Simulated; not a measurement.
# Ga16, PBE: a self-consistent calculation at fixed positions

Program: an electronic-structure code (development build), plane waves with its own PAW datasets. The cell is a known structure type with other elements put in, then strained and with its atoms displaced. It was generated, and needn't be a real material.

## Input

Lengths are in Å, energies in eV and positions fractional. Keys for the starting density, mixing and convergence are left out.

```yaml
crystal:
  lattice:
    - [5.493056, 0.103246, -0.096848]
    - [0.103246, 5.620358, -0.060049]
    - [-0.139565, -0.086535, 8.148181]
  atoms:
    - { symbol: Ga, position: [0.01754, 0.486077, 0.24566] }
    - { symbol: Ga, position: [0.493409, 0.99249, 0.255594] }
    - { symbol: Ga, position: [0.498028, 0.98661, 0.746557] }
    - { symbol: Ga, position: [0.01365, 0.511285, 0.731923] }
    - { symbol: Ga, position: [0.228112, 0.751586, 0.980494] }
    - { symbol: Ga, position: [0.282352, 0.235101, 0.018927] }
    - { symbol: Ga, position: [0.76614, 0.279861, 0.007521] }
    - { symbol: Ga, position: [0.725949, 0.754874, 0.986877] }
    - { symbol: Ga, position: [0.985177, 0.995969, 0.23068] }
    - { symbol: Ga, position: [0.50283, 0.490287, 0.754285] }
    - { symbol: Ga, position: [0.992303, 0.999177, 0.739443] }
    - { symbol: Ga, position: [0.488193, 0.496839, 0.230323] }
    - { symbol: Ga, position: [0.30445, 0.77303, 0.525238] }
    - { symbol: Ga, position: [0.221483, 0.309912, 0.499881] }
    - { symbol: Ga, position: [0.71179, 0.212554, 0.488786] }
    - { symbol: Ga, position: [0.782708, 0.724122, 0.486572] }
kpoints:
  mp_grid: { grid: [4, 3, 3], shift: [0.0, 0.5, 0.5] }
magnetization:
  spin_polarized: false
scf:
  occupations: { method: fermi_dirac }
  lower_state_search: "off"
hamiltonian:
  pseudopotentials: { kind: paw }
  xc: pbe
basis:
  ecutwfc: 420
```

## Result

- Free energy: -60524.7906 eV per cell, -3782.7994 eV per atom (its zero depends on the PAW datasets)
- Energy extrapolated to zero smearing: -60524.6831 eV per cell
- Valence electrons: 208
- k-points at the start of the run: 19
- Spin: not polarised

Electrons near each atom are the smooth valence density's integral over a sphere (radii in Å: Ga 1.40). The spheres may overlap, only waves up to 11 Å⁻¹ are summed, and the values aren't ionic charges.

| Atom | Electrons |
|---|---|
| Ga 1 | 12.22 |
| Ga 2 | 12.15 |
| Ga 3 | 12.18 |
| Ga 4 | 12.19 |
| Ga 5 | 12.14 |
| Ga 6 | 12.17 |
| Ga 7 | 12.17 |
| Ga 8 | 12.13 |
| Ga 9 | 12.04 |
| Ga 10 | 12.12 |
| Ga 11 | 12.06 |
| Ga 12 | 12.14 |
| Ga 13 | 12.23 |
| Ga 14 | 12.18 |
| Ga 15 | 12.08 |
| Ga 16 | 12.09 |

Long-wave Fourier components of the smooth valence density, as its integral over the cell times exp(-iG·r), in electrons:

| h k l | d, Å | Re | Im |
|---|---|---|---|
| 0 0 1 | 8.143 | 0.75 | 0.59 |
| 0 1 0 | 5.617 | -2.32 | 1.83 |
| 1 0 0 | 5.488 | -3.62 | -1.45 |
| 0 1 -1 | 4.668 | 7.41 | -0.90 |
| 1 0 -1 | 4.625 | -2.39 | 0.42 |
| 0 1 1 | 4.580 | -6.62 | -0.36 |
| 1 0 1 | 4.481 | 1.26 | -0.37 |
| 0 0 2 | 4.072 | -0.52 | -7.72 |
| 1 1 0 | 3.999 | -2.45 | 3.76 |
| 1 -1 0 | 3.855 | -2.36 | 3.99 |
| 1 1 -1 | 3.647 | 4.33 | -7.04 |
| 1 1 1 | 3.535 | 6.13 | -0.75 |
| 1 -1 -1 | 3.498 | 3.09 | -4.11 |
| 1 -1 1 | 3.471 | 6.50 | -9.39 |

This state isn't known to be the ground state.
